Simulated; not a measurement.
# MnSe, PBE: a self-consistent calculation at fixed positions

Program: an electronic-structure code (development build), plane waves with its own PAW datasets. The cell is strained, with displaced atoms. It was generated, and needn't be a real material.

## Input

Lengths are in Å, energies in eV and positions fractional. Keys for the starting density, mixing and convergence are left out.

```yaml
crystal:
  lattice:
    - [-0.047162, 2.655715, 2.698884]
    - [2.671773, -0.037503, 2.689225]
    - [2.638177, 2.612461, -0.003908]
  atoms:
    - { symbol: Mn, position: [0.049197, 0.975479, 0.949151] }
    - { symbol: Se, position: [0.514761, 0.51129, 0.416072] }
kpoints:
  mp_grid: { grid: [6, 6, 6], shift: [0.0, 0.0, 0.5] }
magnetization:
  spin_polarized: false
scf:
  occupations: { method: cold, width: 0.0952 }
  lower_state_search: "off"
hamiltonian:
  pseudopotentials: { kind: paw }
  xc: pbe
basis:
  ecutwfc: 420
```

## Result

- Free energy: -9366.5575 eV per cell, -4683.2787 eV per atom (its zero depends on the PAW datasets)
- Energy extrapolated to zero smearing: -9366.5560 eV per cell
- Valence electrons: 31
- k-points at the start of the run: 108
- Spin: not polarised

Electrons near each atom are the smooth valence density's integral over a sphere (radii in Å: Mn 1.40, Se 1.40). The spheres may overlap, only waves up to 11 Å⁻¹ are summed, and the values aren't ionic charges.

| Atom | Electrons |
|---|---|
| Mn 1 | 14.18 |
| Se 2 | 15.06 |

Long-wave Fourier components of the smooth valence density, as its integral over the cell times exp(-iG·r), in electrons:

| h k l | d, Å | Re | Im |
|---|---|---|---|
| 1 0 0 | 3.128 | -0.97 | -2.25 |
| 0 1 0 | 3.113 | -0.60 | 2.46 |
| 0 0 1 | 3.061 | 0.50 | -2.27 |
| 1 1 1 | 3.055 | 0.11 | -2.23 |
| 1 1 0 | 2.696 | 19.5 | -3.13 |
| 0 1 1 | 2.678 | 17.5 | 8.80 |
| 1 0 1 | 2.652 | 18.6 | 4.24 |
| 1 -1 0 | 1.913 | 13.9 | -3.39 |
| 1 0 -1 | 1.905 | 11.8 | -8.52 |
| 1 2 1 | 1.895 | 13.8 | 4.37 |
| 2 1 1 | 1.893 | 14.1 | 0.92 |
| 0 1 -1 | 1.889 | 13.1 | -5.28 |
| 1 1 2 | 1.856 | 10.7 | 8.83 |
| 1 -1 -1 | 1.630 | -1.10 | -0.97 |

This state isn't known to be the ground state.
